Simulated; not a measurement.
# In2Si4Lu4, a composed functional: a self-consistent calculation at fixed positions

Program: an electronic-structure code (development build), plane waves with its own PAW datasets. The cell is a known structure type with other elements put in, then strained and with its atoms displaced. It was generated, and needn't be a real material.

## Input

Lengths are in Å, energies in eV and positions fractional. Keys for the starting density, mixing and convergence are left out.

```yaml
crystal:
  lattice:
    - [6.855592, -0.076859, 0.040106]
    - [-0.076859, 6.859896, -0.137943]
    - [0.025053, -0.086171, 4.447299]
  atoms:
    - { symbol: In, position: [0.992955, 0.007924, 0.999655] }
    - { symbol: In, position: [0.491247, 0.498254, 0.006674] }
    - { symbol: Si, position: [0.394797, 0.871125, 0.010106] }
    - { symbol: Si, position: [0.140681, 0.360585, 0.986227] }
    - { symbol: Si, position: [0.623938, 0.120152, 0.995643] }
    - { symbol: Si, position: [0.887055, 0.627958, 0.012462] }
    - { symbol: Lu, position: [0.176083, 0.667161, 0.493584] }
    - { symbol: Lu, position: [0.33397, 0.180923, 0.511469] }
    - { symbol: Lu, position: [0.830418, 0.319762, 0.510305] }
    - { symbol: Lu, position: [0.664868, 0.821689, 0.538544] }
kpoints:
  mp_grid: { grid: [2, 2, 2], shift: [0, 0, 0] }
magnetization:
  spin_polarized: false
scf:
  occupations: { method: fermi_dirac }
hamiltonian:
  pseudopotentials: { kind: paw }
  xc: { preset: r2scan0, exx: 0.321 }
basis:
  ecutwfc: 500
```

## Result

The hybrid ran on the mesh above. Its free energy and density were then corrected to a 3×3×4 mesh, by adding the change that an r2SCAN run showed between the two meshes.

- Free energy: -72735.2278 eV per cell, -7273.5228 eV per atom (its zero depends on the PAW datasets)
- Valence electrons: 142
- k-points at the start of the run: 8
- Spin: not polarised

Electrons near each atom are the smooth valence density's integral over a sphere (radii in Å: In 1.40, Si 1.40, Lu 1.40). The spheres may overlap, only waves up to 11 Å⁻¹ are summed, and the values aren't ionic charges.

| Atom | Electrons |
|---|---|
| In 1 | 11.61 |
| In 2 | 11.64 |
| Si 3 | 3.51 |
| Si 4 | 3.49 |
| Si 5 | 3.54 |
| Si 6 | 3.36 |
| Lu 7 | 22.82 |
| Lu 8 | 22.87 |
| Lu 9 | 22.82 |
| Lu 10 | 22.86 |

Long-wave Fourier components of the smooth valence density, as its integral over the cell times exp(-iG·r), in electrons:

| h k l | d, Å | Re | Im |
|---|---|---|---|
| 0 1 0 | 6.855 | -1.24 | -1.76 |
| 1 0 0 | 6.854 | -2.20 | -0.76 |
| 1 -1 0 | 4.901 | -2.56 | 4.70 |
| 1 1 0 | 4.794 | -2.79 | 1.57 |
| 0 0 1 | 4.444 | -52.6 | 6.49 |
| 0 1 -1 | 3.798 | 2.43 | -2.06 |
| 1 0 1 | 3.748 | -3.39 | -1.61 |
| 1 0 -1 | 3.711 | 5.55 | 3.13 |
| 0 1 1 | 3.664 | 0.88 | 3.55 |
| 0 2 0 | 3.427 | -27.9 | -2.03 |
| 2 0 0 | 3.427 | -21.6 | 2.35 |
| 1 -1 1 | 3.353 | 27.1 | 1.79 |
| 1 1 -1 | 3.292 | 26.6 | 5.69 |
| 1 -1 -1 | 3.235 | 32.2 | -3.17 |

This state isn't known to be the ground state.
